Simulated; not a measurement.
# Ca2Mo2O8, r2SCAN: a self-consistent calculation at fixed positions

Program: an electronic-structure code (development build), plane waves with its own PAW datasets. The cell is strained, with displaced atoms. It was generated, and needn't be a real material.

## Input

Lengths are in Å, energies in eV and positions fractional. Keys for the starting density, mixing and convergence are left out.

```yaml
crystal:
  lattice:
    - [-2.60353731, 5.51711477, 2.62772924]
    - [2.52192564, -5.4857405, 2.56676369]
    - [2.62695595, 5.49668876, -2.56119305]
  atoms:
    - { symbol: Ca, position: [0.59232991, 0.2528495, 0.8874428] }
    - { symbol: Ca, position: [0.41296103, 0.75234816, 0.13643524] }
    - { symbol: Mo, position: [0.11726788, 0.25376005, 0.36540406] }
    - { symbol: Mo, position: [0.87793351, 0.76305291, 0.63431258] }
    - { symbol: O, position: [0.17281173, 0.11485993, 0.85561193] }
    - { symbol: O, position: [0.75552664, 0.36866851, 0.55225649] }
    - { symbol: O, position: [0.81218039, 0.85476501, 0.12289655] }
    - { symbol: O, position: [0.2723305, 0.67058117, 0.46897728] }
    - { symbol: O, position: [0.02184347, 0.30839935, 0.70344921] }
    - { symbol: O, position: [0.38140954, 0.13720429, 0.18532655] }
    - { symbol: O, position: [0.95384842, 0.68943631, 0.30209006] }
    - { symbol: O, position: [0.59488374, 0.82025351, 0.76310605] }
kpoints:
  mp_grid: { grid: [4, 5, 4], shift: [0.5, 0.5, 0.0] }
magnetization:
  spin_polarized: false
scf:
  occupations: { method: fermi_dirac, width: 0.0298 }
  lower_state_search: "off"
hamiltonian:
  pseudopotentials: { kind: paw }
  xc: r2scan
basis:
  ecutwfc: 500
```

## Result

- Free energy: -18135.9085 eV per cell, -1511.3257 eV per atom (its zero depends on the PAW datasets)
- Energy extrapolated to zero smearing: -18135.9085 eV per cell
- Valence electrons: 96
- k-points at the start of the run: 40
- Spin: not polarised

Electrons near each atom are the smooth valence density's integral over a sphere (radii in Å: Ca 1.40, Mo 1.40, O 0.95). The spheres may overlap, only waves up to 11 Å⁻¹ are summed, and the values aren't ionic charges.

| Atom | Electrons |
|---|---|
| Ca 1 | 8.66 |
| Ca 2 | 8.55 |
| Mo 3 | 13.90 |
| Mo 4 | 14.53 |
| O 5 | 6.06 |
| O 6 | 5.82 |
| O 7 | 5.93 |
| O 8 | 5.85 |
| O 9 | 5.65 |
| O 10 | 5.65 |
| O 11 | 5.72 |
| O 12 | 5.69 |

Long-wave Fourier components of the smooth valence density, as its integral over the cell times exp(-iG·r), in electrons:

| h k l | d, Å | Re | Im |
|---|---|---|---|
| 1 -1 1 | 5.507 | 4.08 | -1.96 |
| 1 0 0 | 4.720 | 8.56 | 0.94 |
| 0 1 -1 | 4.676 | 9.30 | -2.13 |
| 0 0 1 | 4.672 | -7.12 | 0.88 |
| 1 -1 0 | 4.656 | 7.53 | -0.07 |
| 1 0 -1 | 3.684 | -4.12 | -1.02 |
| 0 1 0 | 3.630 | 3.25 | 2.07 |
| 2 -1 0 | 3.069 | 26.8 | 0.73 |
| 0 1 -2 | 3.054 | -27.7 | 0.06 |
| 1 0 1 | 3.047 | -27.3 | 0.30 |
| 2 -1 1 | 3.015 | -6.28 | -0.40 |
| 1 -2 1 | 3.015 | 24.9 | 0.65 |
| 1 -1 2 | 2.995 | -7.86 | -2.35 |
| 2 -2 1 | 2.983 | 6.57 | 2.55 |

This state isn't known to be the ground state.
